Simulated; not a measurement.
# VO2Li, a composed functional: a self-consistent calculation at fixed positions

Program: an electronic-structure code (development build), plane waves with its own PAW datasets. The cell is strained, with displaced atoms. It was generated, and needn't be a real material.

## Input

Lengths are in Å, energies in eV and positions fractional. Keys for the starting density, mixing and convergence are left out.

```yaml
crystal:
  lattice:
    - [2.884607, 0.099283, 0.022637]
    - [-1.356322, 2.431376, -0.062633]
    - [-1.374354, 0.674523, 4.883488]
  atoms:
    - { symbol: V, position: [0.497495, 0.517119, 0.500569], spin: 2.0 }
    - { symbol: O, position: [0.245103, 0.753599, 0.734029] }
    - { symbol: O, position: [0.765336, 0.243336, 0.272299] }
    - { symbol: Li, position: [0.002251, 0.02109, 0.00257] }
kpoints:
  mp_grid: { grid: [7, 7, 4], shift: [0, 0, 0] }
magnetization:
  spin_polarized: true
scf:
  occupations: { method: fermi_dirac }
hamiltonian:
  pseudopotentials: { kind: paw }
  xc:
    exchange: hjs_pbesol
    correlation: pbesol
    exx: { coeff: 0.197, omega: 0.21 }
basis:
  ecutwfc: 420
```

## Result

- Free energy: -4223.0536 eV per cell, -1055.7634 eV per atom (its zero depends on the PAW datasets)
- Energy extrapolated to zero smearing: -4223.0535 eV per cell
- Valence electrons: 28
- k-points at the start of the run: 99
- Spin: collinear
- Total spin moment of the cell: about 2.0 μB

Electrons near each atom are the smooth valence density's integral over a sphere (radii in Å: V 1.40, O 0.95, Li 1.40). The spheres may overlap, only waves up to 11 Å⁻¹ are summed, and the values aren't ionic charges. The spin moments are the program's own, from other spheres that don't overlap.

| Atom | Electrons | Spin moment, μB |
|---|---|---|
| V 1 | 13.06 | 1.45 |
| O 2 | 5.79 | 0.03 |
| O 3 | 5.79 | 0.03 |
| Li 4 | 3.40 | 0.00 |

Long-wave Fourier components of the smooth valence density, as its integral over the cell times exp(-iG·r), in electrons:

| h k l | d, Å | Re | Im |
|---|---|---|---|
| 0 0 1 | 4.908 | -9.57 | 0.03 |
| 1 0 0 | 2.527 | -4.98 | -0.15 |
| 0 1 0 | 2.458 | -5.05 | 0.53 |
| 0 0 2 | 2.454 | 1.31 | 0.20 |
| 1 0 -1 | 2.429 | 1.00 | 0.24 |
| 1 -1 -1 | 2.371 | -4.95 | -0.64 |
| 1 -1 0 | 2.321 | 1.02 | 1.34 |
| 0 1 1 | 2.316 | 1.00 | -0.92 |
| 1 0 1 | 2.100 | 13.9 | -0.31 |
| 0 1 -1 | 2.095 | 13.9 | -0.61 |
| 1 -1 -2 | 1.988 | 13.1 | 0.94 |
| 1 0 -2 | 1.941 | -3.07 | -0.10 |
| 1 -1 1 | 1.902 | -2.76 | -0.59 |
| 0 1 2 | 1.856 | -2.68 | 0.34 |

This state isn't known to be the ground state.
